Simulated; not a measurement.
# Se2Eu2, PBE: a self-consistent calculation at fixed positions

Program: an electronic-structure code (development build), plane waves with its own PAW datasets. The cell is a crystal's, with a point defect. It was generated, and needn't be a real material.

## Input

Lengths are in Å, energies in eV and positions fractional. Keys for the starting density, mixing and convergence are left out.

```yaml
crystal:
  lattice:
    - [-3.187465, 0.00436, 3.186495]
    - [3.185498, 0.008328, 3.184529]
    - [0.003968, 6.375023, 0.012688]
  atoms:
    - { symbol: Se, position: [0.005187, 0.00631, 0.9929], spin: 0.0 }
    - { symbol: Eu, position: [0.504262, 0.514069, 0.514275], spin: 7.0 }
    - { symbol: Eu, position: [0.994672, 0.987597, 0.495687], spin: 7.0 }
    - { symbol: Se, position: [0.502773, 0.512294, 0.003778], spin: 0.0 }
kpoints:
  mp_grid: { grid: [4, 4, 3], shift: [0.5, 0.0, 0.0] }
magnetization:
  spin_polarized: true
scf:
  occupations: { method: fermi_dirac }
hamiltonian:
  pseudopotentials: { kind: paw }
  xc: pbe
basis:
  ecutwfc: 420
```

## Result

- Free energy: -28471.5581 eV per cell, -7117.8895 eV per atom (its zero depends on the PAW datasets)
- Energy extrapolated to zero smearing: -28471.4940 eV per cell
- Valence electrons: 66
- k-points at the start of the run: 24
- Spin: collinear
- Total spin moment of the cell: about 15.2 μB

Electrons near each atom are the smooth valence density's integral over a sphere (radii in Å: Se 1.40, Eu 1.40). The spheres may overlap, only waves up to 11 Å⁻¹ are summed, and the values aren't ionic charges. The spin moments are the program's own, from other spheres that don't overlap.

| Atom | Electrons | Spin moment, μB |
|---|---|---|
| Se 1 | 14.71 | -0.06 |
| Eu 2 | 14.93 | 7.07 |
| Eu 3 | 14.93 | 7.07 |
| Se 4 | 14.71 | -0.06 |

Long-wave Fourier components of the smooth valence density, as its integral over the cell times exp(-iG·r), in electrons:

| h k l | d, Å | Re | Im |
|---|---|---|---|
| 0 0 1 | 6.375 | 0.14 | 1.22 |
| 1 0 0 | 4.507 | -0.01 | 0.57 |
| 0 1 0 | 4.504 | 0.04 | 2.61 |
| 0 1 1 | 3.685 | -0.06 | -1.92 |
| 1 0 1 | 3.684 | -0.05 | -1.35 |
| 1 0 -1 | 3.677 | -0.06 | -0.39 |
| 0 1 -1 | 3.672 | -0.01 | -0.95 |
| 0 0 2 | 3.188 | 42.8 | -0.81 |
| 1 -1 0 | 3.187 | 42.9 | 0.93 |
| 1 1 0 | 3.186 | 42.7 | -1.92 |
| 1 1 1 | 2.854 | 2.61 | -0.91 |
| 1 -1 -1 | 2.852 | 2.49 | -0.26 |
| 1 -1 1 | 2.849 | 2.39 | 1.34 |
| 1 1 -1 | 2.845 | 2.35 | -2.51 |

This state isn't known to be the ground state.
